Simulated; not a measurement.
# Ni2F4, LC-ωPBE: a self-consistent calculation at fixed positions

Program: an electronic-structure code (development build), plane waves with its own PAW datasets. The cell is a known structure type with other elements put in, at an estimated volume. It was generated, and needn't be a real material.

## Input

Lengths are in Å, energies in eV and positions fractional. Keys for the starting density, mixing and convergence are left out.

```yaml
crystal:
  lattice:
    - [4.9249189, 0.0, 0.0]
    - [0.0, 4.9249189, 0.0]
    - [0.0, 0.0, 3.08067831]
  atoms:
    - { symbol: Ni, position: [0.0, 0.0, 0.0], spin: 2.0 }
    - { symbol: Ni, position: [0.5, 0.5, 0.5], spin: 2.0 }
    - { symbol: F, position: [0.2924, 0.2924, 0.0] }
    - { symbol: F, position: [0.2076, 0.7924, 0.5] }
    - { symbol: F, position: [0.7076, 0.7076, 0.0] }
    - { symbol: F, position: [0.7924, 0.2076, 0.5] }
kpoints:
  mp_grid: { grid: [2, 2, 4], shift: [0, 0, 0] }
magnetization:
  spin_polarized: true
scf:
  occupations: { method: fermi_dirac, width: 0.0456 }
  lower_state_search: full
hamiltonian:
  pseudopotentials: { kind: paw }
  xc: lc_wpbe
basis:
  ecutwfc: 420
```

## Result

The hybrid ran on the mesh above. Its free energy and density were then corrected to a 4×4×6 mesh, by adding the change that a PBE run showed between the two meshes.

- Free energy: -14918.7139 eV per cell, -2486.4523 eV per atom (its zero depends on the PAW datasets)
- Valence electrons: 64
- Spin: collinear
- Total spin moment of the cell: about 0.0 μB

Electrons near each atom are the smooth valence density's integral over a sphere (radii in Å: Ni 1.38, F 0.96). The spheres may overlap, only waves up to 11 Å⁻¹ are summed, and the values aren't ionic charges. The spin moments are the program's own, from other spheres that don't overlap.

| Atom | Electrons | Spin moment, μB |
|---|---|---|
| Ni 1 | 17.12 | -1.77 |
| Ni 2 | 17.12 | 1.77 |
| F 3 | 6.74 | 0.03 |
| F 4 | 6.74 | -0.03 |
| F 5 | 6.74 | 0.03 |
| F 6 | 6.74 | -0.03 |

Long-wave Fourier components of the smooth valence density, as its integral over the cell times exp(-iG·r), in electrons:

| h k l | d, Å | Re | Im |
|---|---|---|---|
| 1 1 0 | 3.482 | 29.9 | 0.00 |
| 1 -1 0 | 3.482 | 29.9 | 0.00 |
| 0 1 1 | 2.612 | 19.6 | 0.00 |
| 0 1 -1 | 2.612 | 19.6 | 0.00 |
| 1 0 1 | 2.612 | 19.6 | 0.00 |
| 1 0 -1 | 2.612 | 19.6 | 0.00 |
| 0 2 0 | 2.462 | 7.55 | 0.00 |
| 2 0 0 | 2.462 | 7.55 | 0.00 |
| 1 1 1 | 2.307 | -17.1 | 0.00 |
| 1 1 -1 | 2.307 | -17.1 | 0.00 |
| 1 -1 1 | 2.307 | 17.1 | 0.00 |
| 1 -1 -1 | 2.307 | 17.1 | 0.00 |
| 1 2 0 | 2.203 | 8.63 | 0.00 |
| 1 -2 0 | 2.203 | -8.62 | 0.00 |

This state isn't known to be the ground state.
